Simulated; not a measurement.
# Au2Hg2As2Se6, a composed functional: a self-consistent calculation at fixed positions

Program: an electronic-structure code (development build), plane waves with its own PAW datasets. The cell is a known structure type with other elements put in, then strained and with its atoms displaced. It was generated, and needn't be a real material.

## Input

Lengths are in Å, energies in eV and positions fractional. Keys for the starting density, mixing and convergence are left out.

```yaml
crystal:
  lattice:
    - [-8.051404, 0.036445, 0.126956]
    - [-1.493231, -6.051306, 3.264122]
    - [-1.546424, 5.977065, 3.099797]
  atoms:
    - { symbol: Au, position: [0.761388, 0.962334, 0.008827] }
    - { symbol: Au, position: [0.263395, 0.018926, 0.974293] }
    - { symbol: Hg, position: [0.203446, 0.708652, 0.329245] }
    - { symbol: Hg, position: [0.712467, 0.338797, 0.718128] }
    - { symbol: As, position: [0.721107, 0.661864, 0.359495] }
    - { symbol: As, position: [0.208504, 0.372003, 0.667625] }
    - { symbol: Se, position: [0.581096, 0.417065, 0.437592] }
    - { symbol: Se, position: [0.082041, 0.430703, 0.433848] }
    - { symbol: Se, position: [0.019994, 0.178422, 0.744211] }
    - { symbol: Se, position: [0.513696, 0.748532, 0.188653] }
    - { symbol: Se, position: [0.556394, 0.025556, 0.772337] }
    - { symbol: Se, position: [0.057957, 0.762866, 0.02068] }
kpoints:
  mp_grid: { grid: [3, 3, 3], shift: [0.5, 0.0, 0.5] }
magnetization:
  spin_polarized: false
scf:
  occupations: { method: fermi_dirac }
  lower_state_search: "off"
hamiltonian:
  pseudopotentials: { kind: paw }
  xc: { exchange: r2scan, correlation: pbesol }
basis:
  ecutwfc: 500
```

## Result

- Free energy: -96684.3233 eV per cell, -8057.0269 eV per atom (its zero depends on the PAW datasets)
- Energy extrapolated to zero smearing: -96684.3228 eV per cell
- Valence electrons: 204
- k-points at the start of the run: 14
- Spin: not polarised

Electrons near each atom are the smooth valence density's integral over a sphere (radii in Å: Au 1.40, Hg 1.40, As 1.40, Se 1.40). The spheres may overlap, only waves up to 11 Å⁻¹ are summed, and the values aren't ionic charges.

| Atom | Electrons |
|---|---|
| Au 1 | 17.74 |
| Au 2 | 17.74 |
| Hg 3 | 18.52 |
| Hg 4 | 18.53 |
| As 5 | 13.94 |
| As 6 | 14.17 |
| Se 7 | 15.01 |
| Se 8 | 15.13 |
| Se 9 | 15.09 |
| Se 10 | 15.07 |
| Se 11 | 15.09 |
| Se 12 | 15.12 |

Long-wave Fourier components of the smooth valence density, as its integral over the cell times exp(-iG·r), in electrons:

| h k l | d, Å | Re | Im |
|---|---|---|---|
| 1 0 0 | 7.209 | 1.65 | -0.26 |
| 0 1 -1 | 6.012 | -0.23 | 2.00 |
| 0 1 0 | 5.655 | -1.17 | 5.83 |
| 1 1 0 | 5.643 | 1.14 | -5.26 |
| 1 0 1 | 5.596 | -5.56 | 7.22 |
| 0 0 1 | 5.527 | 0.95 | 6.79 |
| 1 -1 1 | 4.664 | -1.45 | -13.7 |
| 1 1 -1 | 4.572 | -0.68 | 13.2 |
| 1 -1 0 | 3.790 | -12.3 | 6.57 |
| 2 0 1 | 3.790 | -3.85 | 24.1 |
| 2 1 0 | 3.779 | -2.97 | 23.5 |
| 1 0 -1 | 3.727 | 10.8 | -8.01 |
| 2 0 0 | 3.605 | -16.8 | -60.9 |
| 1 1 1 | 3.526 | -0.61 | 0.20 |

This state isn't known to be the ground state.
